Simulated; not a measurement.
# Tl2Ti2P2S10, PBE: a self-consistent calculation at fixed positions

Program: an electronic-structure code (development build), plane waves with its own PAW datasets. The cell is a slab in vacuum. It was generated, and needn't be a real material.

## Input

Lengths are in Å, energies in eV and positions fractional. Keys for the starting density, mixing and convergence are left out.

```yaml
crystal:
  lattice:
    - [9.11723, 0.0, 0.0]
    - [-1.819643, -6.70193, 0.0]
    - [0.0, 0.0, 21.00225032]
  atoms:
    - { symbol: Tl, position: [0.518352, 0.327383, 0.43291754] }
    - { symbol: Tl, position: [0.377602, 0.641378, 0.56001101] }
    - { symbol: Ti, position: [0.952631, 0.258099, 0.50409881] }
    - { symbol: Ti, position: [0.938428, 0.678961, 0.499917] }
    - { symbol: P, position: [0.208634, 0.055249, 0.56622737] }
    - { symbol: P, position: [0.693185, 0.891273, 0.43734833] }
    - { symbol: S, position: [0.128266, 0.038973, 0.47356829] }
    - { symbol: S, position: [0.757956, 0.912198, 0.53390596] }
    - { symbol: S, position: [0.092371, 0.535559, 0.45685098] }
    - { symbol: S, position: [0.791707, 0.414548, 0.54842653] }
    - { symbol: S, position: [0.07961, 0.268282, 0.59528146] }
    - { symbol: S, position: [0.807498, 0.678649, 0.40471854] }
    - { symbol: S, position: [0.808272, 0.155894, 0.40573048] }
    - { symbol: S, position: [0.083143, 0.806553, 0.59499288] }
    - { symbol: S, position: [0.416766, 0.13207, 0.57909563] }
    - { symbol: S, position: [0.470131, 0.801839, 0.42431941] }
kpoints:
  mp_grid: { grid: [2, 3, 1], shift: [0.0, 0.5, 0.0] }
magnetization:
  spin_polarized: false
scf:
  occupations: { method: methfessel_paxton, width: 0.1107 }
  lower_state_search: "off"
hamiltonian:
  pseudopotentials: { kind: paw }
  xc: pbe
efield:
  axis: 3
  dipole_correction: true
basis:
  ecutwfc: 420
```

## Result

- Free energy: -38429.4916 eV per cell, -2401.8432 eV per atom (its zero depends on the PAW datasets)
- Energy extrapolated to zero smearing: -38429.4916 eV per cell
- Valence electrons: 120
- k-points at the start of the run: 4
- Spin: not polarised

Electrons near each atom are the smooth valence density's integral over a sphere (radii in Å: Tl 1.40, Ti 1.40, P 1.39, S 1.32). The spheres may overlap, only waves up to 11 Å⁻¹ are summed, and the values aren't ionic charges.

| Atom | Electrons |
|---|---|
| Tl 1 | 11.11 |
| Tl 2 | 11.11 |
| Ti 3 | 11.36 |
| Ti 4 | 11.42 |
| P 5 | 6.02 |
| P 6 | 5.64 |
| S 7 | 5.48 |
| S 8 | 5.41 |
| S 9 | 5.52 |
| S 10 | 5.44 |
| S 11 | 5.43 |
| S 12 | 5.43 |
| S 13 | 5.54 |
| S 14 | 5.65 |
| S 15 | 5.59 |
| S 16 | 5.43 |

Long-wave Fourier components of the smooth valence density, as its integral over the cell times exp(-iG·r), in electrons:

| h k l | d, Å | Re | Im |
|---|---|---|---|
| 0 0 1 | 21.002 | -109 | 0.48 |
| 0 0 2 | 10.501 | 80.3 | -0.92 |
| 1 0 0 | 8.799 | 13.7 | 5.38 |
| 1 0 1 | 8.115 | -1.75 | -0.29 |
| 1 0 -1 | 8.115 | -25.6 | -10.1 |
| 0 0 3 | 7.001 | -44.3 | 1.32 |
| 1 0 2 | 6.744 | -4.93 | -2.96 |
| 1 0 -2 | 6.744 | 32.8 | 12.7 |
| 0 1 0 | 6.702 | -3.62 | 0.07 |
| 0 1 1 | 6.385 | 3.36 | 1.00 |
| 0 1 -1 | 6.385 | 4.56 | -1.31 |
| 1 -1 0 | 6.167 | -0.96 | -0.06 |
| 1 -1 1 | 5.917 | 0.38 | -0.86 |
| 1 -1 -1 | 5.917 | 2.00 | 0.53 |

This state isn't known to be the ground state.
